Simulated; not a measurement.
# Mo6S8Eu, PBE: a self-consistent calculation at fixed positions

Program: an electronic-structure code (development build), plane waves with its own PAW datasets. The cell matches entry 1541148 of the Crystallography Open Database, at 1.044 times its volume per atom.

## Input

Lengths are in Å, energies in eV and positions fractional. Keys for the starting density, mixing and convergence are left out.

```yaml
crystal:
  lattice:
    - [6.576492, 0.0, 0.0]
    - [0.086158, 6.688552, 0.0]
    - [0.213315, 0.083764, 6.657769]
  atoms:
    - { symbol: Mo, position: [0.5628, 0.2271, 0.4171] }
    - { symbol: Mo, position: [0.4372, 0.7729, 0.5829] }
    - { symbol: S, position: [0.7398, 0.3693, 0.1312] }
    - { symbol: S, position: [0.2602, 0.6307, 0.8688] }
    - { symbol: S, position: [0.132, 0.7483, 0.3691] }
    - { symbol: S, position: [0.868, 0.2517, 0.6309] }
    - { symbol: S, position: [0.373, 0.1227, 0.7398] }
    - { symbol: S, position: [0.627, 0.8773, 0.2602] }
    - { symbol: S, position: [0.2377, 0.2367, 0.2377] }
    - { symbol: S, position: [0.7623, 0.7633, 0.7623] }
    - { symbol: Mo, position: [0.4171, 0.5628, 0.2271] }
    - { symbol: Mo, position: [0.5829, 0.4372, 0.7729] }
    - { symbol: Eu, position: [0.0, 0.0, 0.0] }
    - { symbol: Mo, position: [0.2271, 0.4171, 0.5628] }
    - { symbol: Mo, position: [0.7729, 0.5829, 0.4372] }
kpoints:
  mp_grid: { grid: [3, 3, 3], shift: [0.5, 0.5, 0.5] }
magnetization:
  spin_polarized: false
scf:
  occupations: { method: fermi_dirac }
  lower_state_search: "off"
hamiltonian:
  pseudopotentials: { kind: paw }
  xc: pbe
basis:
  ecutwfc: 420
```

## Result

- Free energy: -45726.0912 eV per cell, -3048.4061 eV per atom (its zero depends on the PAW datasets)
- Energy extrapolated to zero smearing: -45725.5881 eV per cell
- Valence electrons: 149
- k-points at the start of the run: 14
- Spin: not polarised

Electrons near each atom are the smooth valence density's integral over a sphere (radii in Å: Mo 1.40, S 1.32, Eu 1.40). The spheres may overlap, only waves up to 11 Å⁻¹ are summed, and the values aren't ionic charges.

| Atom | Electrons |
|---|---|
| Mo 1 | 12.85 |
| Mo 2 | 12.85 |
| S 3 | 5.49 |
| S 4 | 5.49 |
| S 5 | 5.46 |
| S 6 | 5.46 |
| S 7 | 5.46 |
| S 8 | 5.46 |
| S 9 | 5.46 |
| S 10 | 5.46 |
| Mo 11 | 12.81 |
| Mo 12 | 12.81 |
| Eu 13 | 14.65 |
| Mo 14 | 12.78 |
| Mo 15 | 12.78 |

Long-wave Fourier components of the smooth valence density, as its integral over the cell times exp(-iG·r), in electrons:

| h k l | d, Å | Re | Im |
|---|---|---|---|
| 0 1 0 | 6.688 | -24.5 | 0.00 |
| 0 0 1 | 6.658 | -25.5 | 0.00 |
| 1 0 0 | 6.573 | -25.6 | 0.00 |
| 1 0 1 | 4.754 | 21.8 | 0.00 |
| 0 1 1 | 4.748 | 21.2 | 0.00 |
| 1 1 0 | 4.717 | 22.2 | 0.00 |
| 0 1 -1 | 4.689 | 19.7 | 0.00 |
| 1 -1 0 | 4.659 | 19.3 | 0.00 |
| 1 0 -1 | 4.605 | 19.8 | 0.00 |
| 1 1 1 | 3.908 | 26.0 | 0.00 |
| 1 -1 1 | 3.842 | 15.5 | 0.00 |
| 1 1 -1 | 3.793 | 15.5 | 0.00 |
| 1 -1 -1 | 3.793 | 15.8 | 0.00 |
| 0 2 0 | 3.344 | 2.27 | 0.00 |

This state isn't known to be the ground state.
